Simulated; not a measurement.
# YbTe, PBE: a self-consistent calculation at fixed positions

Program: an electronic-structure code (development build), plane waves with its own PAW datasets. The cell matches entry 1539725 of the Crystallography Open Database, at 1.029 times its volume per atom.

## Input

Lengths are in Å, energies in eV and positions fractional. Keys for the starting density, mixing and convergence are left out.

```yaml
crystal:
  lattice:
    - [0.0, 3.211418, 3.211418]
    - [3.211418, 0.0, 3.211418]
    - [3.211418, 3.211418, 0.0]
  atoms:
    - { symbol: Yb, position: [0.0, 0.0, 0.0] }
    - { symbol: Te, position: [0.5, 0.5, 0.5] }
kpoints:
  mp_grid: { grid: [5, 5, 5], shift: [0.0, 0.0, 0.0] }
magnetization:
  spin_polarized: false
scf:
  occupations: { method: fermi_dirac }
  lower_state_search: "off"
hamiltonian:
  pseudopotentials: { kind: paw }
  xc: pbe
basis:
  ecutwfc: 420
```

## Result

- Free energy: -20778.0306 eV per cell, -10389.0153 eV per atom (its zero depends on the PAW datasets)
- Energy extrapolated to zero smearing: -20778.0027 eV per cell
- Valence electrons: 40
- k-points at the start of the run: 10
- Spin: not polarised

Electrons near each atom are the smooth valence density's integral over a sphere (radii in Å: Yb 1.40, Te 1.40). The spheres may overlap, only waves up to 11 Å⁻¹ are summed, and the values aren't ionic charges.

| Atom | Electrons |
|---|---|
| Yb 1 | 21.98 |
| Te 2 | 14.23 |

Long-wave Fourier components of the smooth valence density, as its integral over the cell times exp(-iG·r), in electrons:

| h k l | d, Å | Re | Im |
|---|---|---|---|
| 0 0 1 | 3.708 | 7.20 | 0.00 |
| 0 1 0 | 3.708 | 7.20 | 0.00 |
| 1 0 0 | 3.708 | 7.20 | 0.00 |
| 1 1 1 | 3.708 | 7.20 | 0.00 |
| 0 1 1 | 3.211 | 27.1 | 0.00 |
| 1 0 1 | 3.211 | 27.1 | 0.00 |
| 1 1 0 | 3.211 | 27.1 | 0.00 |
| 0 1 -1 | 2.271 | 20.5 | 0.00 |
| 1 0 -1 | 2.271 | 20.5 | 0.00 |
| 1 1 2 | 2.271 | 20.5 | 0.00 |
| 1 2 1 | 2.271 | 20.5 | 0.00 |
| 1 -1 0 | 2.271 | 20.5 | 0.00 |
| 2 1 1 | 2.271 | 20.5 | 0.00 |
| 1 2 0 | 1.937 | 5.93 | 0.00 |

This state isn't known to be the ground state.
